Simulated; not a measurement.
# Cr2O5Sr3Br2, r2SCAN: a self-consistent calculation at fixed positions

Program: an electronic-structure code (development build), plane waves with its own PAW datasets. The cell is a known structure type with other elements put in, then strained and with its atoms displaced. It was generated, and needn't be a real material.

## Input

Lengths are in Å, energies in eV and positions fractional. Keys for the starting density, mixing and convergence are left out.

```yaml
crystal:
  lattice:
    - [-0.027642, 3.852735, 0.008098]
    - [3.932856, -0.027642, -0.038742]
    - [2.077097, 1.886527, -12.709183]
  atoms:
    - { symbol: Cr, position: [0.458413, 0.375915, 0.154299] }
    - { symbol: Cr, position: [0.598786, 0.603148, 0.860613] }
    - { symbol: O, position: [0.0392, 0.553348, 0.836147] }
    - { symbol: O, position: [0.566779, 0.110315, 0.824577] }
    - { symbol: O, position: [0.909723, 0.393756, 0.172442] }
    - { symbol: O, position: [0.43927, 0.858964, 0.192684] }
    - { symbol: Sr, position: [0.131873, 0.182572, 0.69709] }
    - { symbol: Sr, position: [0.878446, 0.898931, 0.306998] }
    - { symbol: Br, position: [0.322309, 0.302595, 0.406827] }
    - { symbol: Br, position: [0.697156, 0.750296, 0.602179] }
    - { symbol: Sr, position: [0.953226, 0.026129, 0.00525] }
    - { symbol: O, position: [0.53449, 0.462449, 0.986842] }
kpoints:
  mp_grid: { grid: [5, 5, 2], shift: [0.5, 0.0, 0.5] }
magnetization:
  spin_polarized: false
scf:
  occupations: { method: fermi_dirac, width: 0.0739 }
  lower_state_search: "off"
hamiltonian:
  pseudopotentials: { kind: paw }
  xc: r2scan
basis:
  ecutwfc: 500
```

## Result

- Free energy: -25871.8386 eV per cell, -2155.9865 eV per atom (its zero depends on the PAW datasets)
- Energy extrapolated to zero smearing: -25871.7562 eV per cell
- Valence electrons: 102
- k-points at the start of the run: 25
- Spin: not polarised

Electrons near each atom are the smooth valence density's integral over a sphere (radii in Å: Cr 1.40, O 0.95, Sr 1.40, Br 1.40). The spheres may overlap, only waves up to 11 Å⁻¹ are summed, and the values aren't ionic charges.

| Atom | Electrons |
|---|---|
| Cr 1 | 14.02 |
| Cr 2 | 15.25 |
| O 3 | 5.79 |
| O 4 | 5.70 |
| O 5 | 5.76 |
| O 6 | 5.72 |
| Sr 7 | 8.12 |
| Sr 8 | 8.19 |
| Br 9 | 6.22 |
| Br 10 | 6.23 |
| Sr 11 | 8.06 |
| O 12 | 5.86 |

Long-wave Fourier components of the smooth valence density, as its integral over the cell times exp(-iG·r), in electrons:

| h k l | d, Å | Re | Im |
|---|---|---|---|
| 0 0 1 | 12.692 | 25.0 | -0.65 |
| 0 0 2 | 6.346 | -15.3 | 2.29 |
| 0 0 3 | 4.231 | -16.1 | 5.37 |
| 0 1 1 | 3.897 | -16.4 | -4.97 |
| 0 1 0 | 3.874 | -10.8 | -5.76 |
| 1 0 0 | 3.811 | -13.2 | 7.85 |
| 1 0 1 | 3.807 | -13.7 | 8.04 |
| 0 1 2 | 3.593 | -11.1 | -1.32 |
| 0 1 -1 | 3.539 | -6.79 | -0.15 |
| 1 0 -1 | 3.511 | -6.46 | 3.95 |
| 1 0 2 | 3.501 | -6.29 | 1.91 |
| 0 0 4 | 3.173 | -15.2 | 5.03 |
| 0 1 3 | 3.139 | 4.47 | -1.59 |
| 0 1 -2 | 3.079 | 8.52 | 2.16 |

This state isn't known to be the ground state.
